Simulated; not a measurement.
# Ni2SrSb2, r2SCAN with spin-orbit coupling: a self-consistent calculation at fixed positions

Program: an electronic-structure code (development build), plane waves with its own PAW datasets. The cell is strained, with displaced atoms. It was generated, and needn't be a real material.

## Input

Lengths are in Å, energies in eV and positions fractional. Keys for the starting density, mixing and convergence are left out.

```yaml
crystal:
  lattice:
    - [0.009432, 4.456432, -0.06088]
    - [4.428521, 0.009432, 0.042825]
    - [2.167243, 2.306477, -5.304429]
  atoms:
    - { symbol: Ni, position: [0.72654, 0.19378, 0.517773] }
    - { symbol: Ni, position: [0.244994, 0.711663, 0.533917] }
    - { symbol: Sr, position: [0.997308, 0.987173, 0.00685] }
    - { symbol: Sb, position: [0.442959, 0.402995, 0.190696] }
    - { symbol: Sb, position: [0.586979, 0.632494, 0.727674] }
kpoints:
  mp_grid: { grid: [5, 5, 4], shift: [0.0, 0.0, 0.5] }
magnetization:
  noncollinear: true
  spin_orbit: true
scf:
  occupations: { method: gaussian, width: 0.2891 }
hamiltonian:
  pseudopotentials: { kind: paw_fr }
  xc: r2scan
basis:
  ecutwfc: 500
```

## Result

- Free energy: -28215.6532 eV per cell, -5643.1306 eV per atom (its zero depends on the PAW datasets)
- Energy extrapolated to zero smearing: -28215.5885 eV per cell
- Valence electrons: 76
- k-points at the start of the run: 50
- Spin: spinor wavefunctions, with every site's spin moment under 0.01 μB

Electrons near each atom are the smooth valence density's integral over a sphere (radii in Å: Ni 1.38, Sr 1.40, Sb 1.40). The spheres may overlap, only waves up to 11 Å⁻¹ are summed, and the values aren't ionic charges.

| Atom | Electrons |
|---|---|
| Ni 1 | 17.62 |
| Ni 2 | 17.68 |
| Sr 3 | 8.09 |
| Sb 4 | 13.36 |
| Sb 5 | 13.61 |

Long-wave Fourier components of the smooth valence density, as the integral over the cell of the density times exp(-iG·r), in electrons:

| h k l | d, Å | Re | Im |
|---|---|---|---|
| 0 0 1 | 5.293 | -22.1 | 5.69 |
| 1 0 1 | 4.147 | -2.08 | -2.30 |
| 0 1 0 | 4.114 | -8.55 | 2.83 |
| 1 0 0 | 4.066 | -15.2 | 1.77 |
| 0 1 1 | 4.057 | -13.2 | -2.53 |
| 1 1 1 | 3.148 | -4.33 | -4.98 |
| 1 -1 0 | 3.133 | -4.76 | 5.81 |
| 1 0 2 | 2.804 | 12.0 | 6.02 |
| 0 1 -1 | 2.786 | 12.9 | -2.97 |
| 1 -1 1 | 2.736 | 25.9 | -10.6 |
| 0 1 2 | 2.734 | 16.9 | 3.58 |
| 1 0 -1 | 2.730 | 9.30 | -1.55 |
| 1 1 2 | 2.712 | 26.8 | 0.76 |
| 1 1 0 | 2.699 | 33.9 | 8.83 |

This state isn't known to be the ground state.
